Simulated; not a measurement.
# YTe, a composed functional: a self-consistent calculation at fixed positions

Program: an electronic-structure code (development build), plane waves with its own PAW datasets. The cell is strained, with displaced atoms. It was generated, and needn't be a real material.

## Input

Lengths are in Å, energies in eV and positions fractional. Keys for the starting density, mixing and convergence are left out.

```yaml
crystal:
  lattice:
    - [0.038246, 2.85095, 2.934659]
    - [3.079623, -0.065939, 3.038845]
    - [3.016664, 2.892175, -0.00298]
  atoms:
    - { symbol: "Y", position: [0.993863, 0.029857, 0.999731] }
    - { symbol: Te, position: [0.484588, 0.501413, 0.496875] }
kpoints:
  mp_grid: { grid: [4, 3, 3], shift: [0, 0, 0] }
magnetization:
  spin_polarized: false
scf:
  occupations: { method: fermi_dirac }
hamiltonian:
  pseudopotentials: { kind: paw }
  xc:
    exchange: pbe
    correlation: pbe
    exx: { coeff: 0.474, omega: 0.31 }
basis:
  ecutwfc: 420
```

## Result

The hybrid ran on the mesh above. Its free energy and density were then corrected to a 5×5×5 mesh, by adding the change that a PBE run showed between the two meshes.

- Free energy: -10844.6336 eV per cell, -5422.3168 eV per atom (its zero depends on the PAW datasets)
- Valence electrons: 27
- k-points at the start of the run: 19
- Spin: not polarised

Electrons near each atom are the smooth valence density's integral over a sphere (radii in Å: Y 1.40, Te 1.40). The spheres may overlap, only waves up to 11 Å⁻¹ are summed, and the values aren't ionic charges.

| Atom | Electrons |
|---|---|
| Y 1 | 8.93 |
| Te 2 | 14.42 |

Long-wave Fourier components of the smooth valence density, as its integral over the cell times exp(-iG·r), in electrons:

| h k l | d, Å | Re | Im |
|---|---|---|---|
| 0 1 0 | 3.522 | -4.66 | -1.08 |
| 0 0 1 | 3.427 | -4.52 | -0.20 |
| 1 1 1 | 3.417 | -4.52 | -2.03 |
| 1 0 0 | 3.361 | -4.45 | -0.78 |
| 0 1 1 | 3.028 | 14.7 | -0.88 |
| 1 1 0 | 2.986 | 14.4 | 0.04 |
| 1 0 1 | 2.903 | 14.0 | 1.26 |
| 1 2 1 | 2.162 | 9.70 | -0.41 |
| 0 1 -1 | 2.120 | 9.54 | -0.77 |
| 1 -1 0 | 2.103 | 9.38 | 1.37 |
| 1 0 -1 | 2.091 | 9.39 | 0.60 |
| 1 1 2 | 2.088 | 9.31 | 0.36 |
| 2 1 1 | 2.045 | 8.94 | 0.94 |
| 0 2 1 | 1.843 | -3.04 | -0.88 |

This state isn't known to be the ground state.
